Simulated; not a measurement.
# Sc4Sb4, PBE: a self-consistent calculation at fixed positions

Program: an electronic-structure code (development build), plane waves with its own PAW datasets. The cell is strained, with displaced atoms. It was generated, and needn't be a real material.

## Input

Lengths are in Å, energies in eV and positions fractional. Keys for the starting density, mixing and convergence are left out.

```yaml
crystal:
  lattice:
    - [-2.989918, 2.958729, 5.915694]
    - [2.980444, -3.003699, 5.933442]
    - [3.012652, 3.008685, -0.013611]
  atoms:
    - { symbol: Sc, position: [0.237957, 0.258684, 0.001463] }
    - { symbol: Sc, position: [0.250604, 0.744715, 0.511539] }
    - { symbol: Sc, position: [0.751008, 0.256858, 0.515172] }
    - { symbol: Sc, position: [0.750012, 0.751331, 0.996025] }
    - { symbol: Sb, position: [0.010459, 0.999391, 0.006389] }
    - { symbol: Sb, position: [0.991359, 0.500751, 0.522659] }
    - { symbol: Sb, position: [0.502688, 0.996921, 0.512707] }
    - { symbol: Sb, position: [0.500623, 0.497783, 0.999408] }
kpoints:
  mp_grid: { grid: [3, 3, 4], shift: [0.0, 0.5, 0.0] }
magnetization:
  spin_polarized: false
scf:
  occupations: { method: fermi_dirac }
  lower_state_search: "off"
hamiltonian:
  pseudopotentials: { kind: paw }
  xc: pbe
basis:
  ecutwfc: 420
```

## Result

- Free energy: -34488.5826 eV per cell, -4311.0728 eV per atom (its zero depends on the PAW datasets)
- Energy extrapolated to zero smearing: -34488.5522 eV per cell
- Valence electrons: 104
- k-points at the start of the run: 19
- Spin: not polarised

Electrons near each atom are the smooth valence density's integral over a sphere (radii in Å: Sc 1.40, Sb 1.40). The spheres may overlap, only waves up to 11 Å⁻¹ are summed, and the values aren't ionic charges.

| Atom | Electrons |
|---|---|
| Sc 1 | 9.41 |
| Sc 2 | 9.41 |
| Sc 3 | 9.41 |
| Sc 4 | 9.42 |
| Sb 5 | 13.27 |
| Sb 6 | 13.31 |
| Sb 7 | 13.25 |
| Sb 8 | 13.28 |

Long-wave Fourier components of the smooth valence density, as the integral over the cell of the density times exp(-iG·r), in electrons:

| h k l | d, Å | Re | Im |
|---|---|---|---|
| 0 1 0 | 6.887 | -1.16 | 0.20 |
| 1 0 0 | 6.859 | 0.69 | 0.15 |
| 1 1 0 | 5.924 | -0.02 | -1.65 |
| 0 0 1 | 4.258 | 0.20 | 3.59 |
| 1 -1 0 | 4.219 | -0.06 | -0.13 |
| 0 1 -1 | 3.626 | 0.26 | 0.78 |
| 1 0 -1 | 3.625 | 1.11 | -1.52 |
| 0 1 1 | 3.617 | 0.04 | -1.50 |
| 1 0 1 | 3.610 | 0.04 | -1.14 |
| 1 2 0 | 3.583 | -1.02 | -0.59 |
| 2 1 0 | 3.571 | -0.21 | -2.62 |
| 1 1 -1 | 3.468 | 11.7 | 1.57 |
| 1 1 1 | 3.447 | 11.8 | -1.47 |
| 0 2 0 | 3.443 | 11.9 | 1.68 |

This state isn't known to be the ground state.
